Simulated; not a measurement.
# Ni4Sb2Te4, PBE: a self-consistent calculation at fixed positions

Program: an electronic-structure code (development build), plane waves with its own PAW datasets. The cell is strained, with displaced atoms. It was generated, and needn't be a real material.

## Input

Lengths are in Å, energies in eV and positions fractional. Keys for the starting density, mixing and convergence are left out.

```yaml
crystal:
  lattice:
    - [1.926391, 3.297223, 0.007974]
    - [-1.904699, 3.284699, -0.020474]
    - [0.114127, -0.028953, 15.318089]
  atoms:
    - { symbol: Ni, position: [0.012622, 0.021234, 0.161067] }
    - { symbol: Ni, position: [0.988406, 0.997884, 0.666518] }
    - { symbol: Ni, position: [0.003184, 0.986567, 0.33384] }
    - { symbol: Ni, position: [0.992356, 0.00625, 0.835501] }
    - { symbol: Sb, position: [0.323969, 0.359489, 0.252912] }
    - { symbol: Sb, position: [0.691008, 0.669134, 0.748046] }
    - { symbol: Te, position: [0.342303, 0.320974, 0.582232] }
    - { symbol: Te, position: [0.679477, 0.660551, 0.082376] }
    - { symbol: Te, position: [0.343143, 0.33804, 0.915558] }
    - { symbol: Te, position: [0.675464, 0.652183, 0.413778] }
kpoints:
  mp_grid: { grid: [5, 5, 2], shift: [0.5, 0.0, 0.0] }
magnetization:
  spin_polarized: false
scf:
  occupations: { method: fermi_dirac }
  lower_state_search: "off"
hamiltonian:
  pseudopotentials: { kind: paw }
  xc: pbe
basis:
  ecutwfc: 420
```

## Result

- Free energy: -64249.6559 eV per cell, -6424.9656 eV per atom (its zero depends on the PAW datasets)
- Energy extrapolated to zero smearing: -64249.5777 eV per cell
- Valence electrons: 166
- k-points at the start of the run: 26
- Spin: not polarised

Electrons near each atom are the smooth valence density's integral over a sphere (radii in Å: Ni 1.38, Sb 1.40, Te 1.40). The spheres may overlap, only waves up to 11 Å⁻¹ are summed, and the values aren't ionic charges.

| Atom | Electrons |
|---|---|
| Ni 1 | 18.01 |
| Ni 2 | 18.06 |
| Ni 3 | 18.12 |
| Ni 4 | 18.05 |
| Sb 5 | 13.30 |
| Sb 6 | 13.32 |
| Te 7 | 14.17 |
| Te 8 | 14.19 |
| Te 9 | 14.18 |
| Te 10 | 14.20 |

Long-wave Fourier components of the smooth valence density, as its integral over the cell times exp(-iG·r), in electrons:

| h k l | d, Å | Re | Im |
|---|---|---|---|
| 0 0 1 | 15.317 | 0.32 | 0.06 |
| 0 0 2 | 7.658 | -31.1 | 0.40 |
| 0 0 3 | 5.106 | 1.61 | -1.15 |
| 0 0 4 | 3.829 | -34.6 | -1.82 |
| 1 0 0 | 3.320 | 29.1 | 1.96 |
| 0 1 0 | 3.301 | 25.2 | -1.00 |
| 1 1 0 | 3.291 | 27.0 | 1.00 |
| 1 0 1 | 3.252 | -1.68 | -0.36 |
| 1 0 -1 | 3.238 | 3.26 | -0.21 |
| 0 1 -1 | 3.237 | -1.22 | -3.61 |
| 1 1 -1 | 3.220 | 5.39 | -0.68 |
| 0 1 1 | 3.217 | 1.59 | 1.41 |
| 1 1 1 | 3.215 | -3.80 | -3.38 |
| 0 0 5 | 3.063 | -3.95 | 1.20 |

This state isn't known to be the ground state.
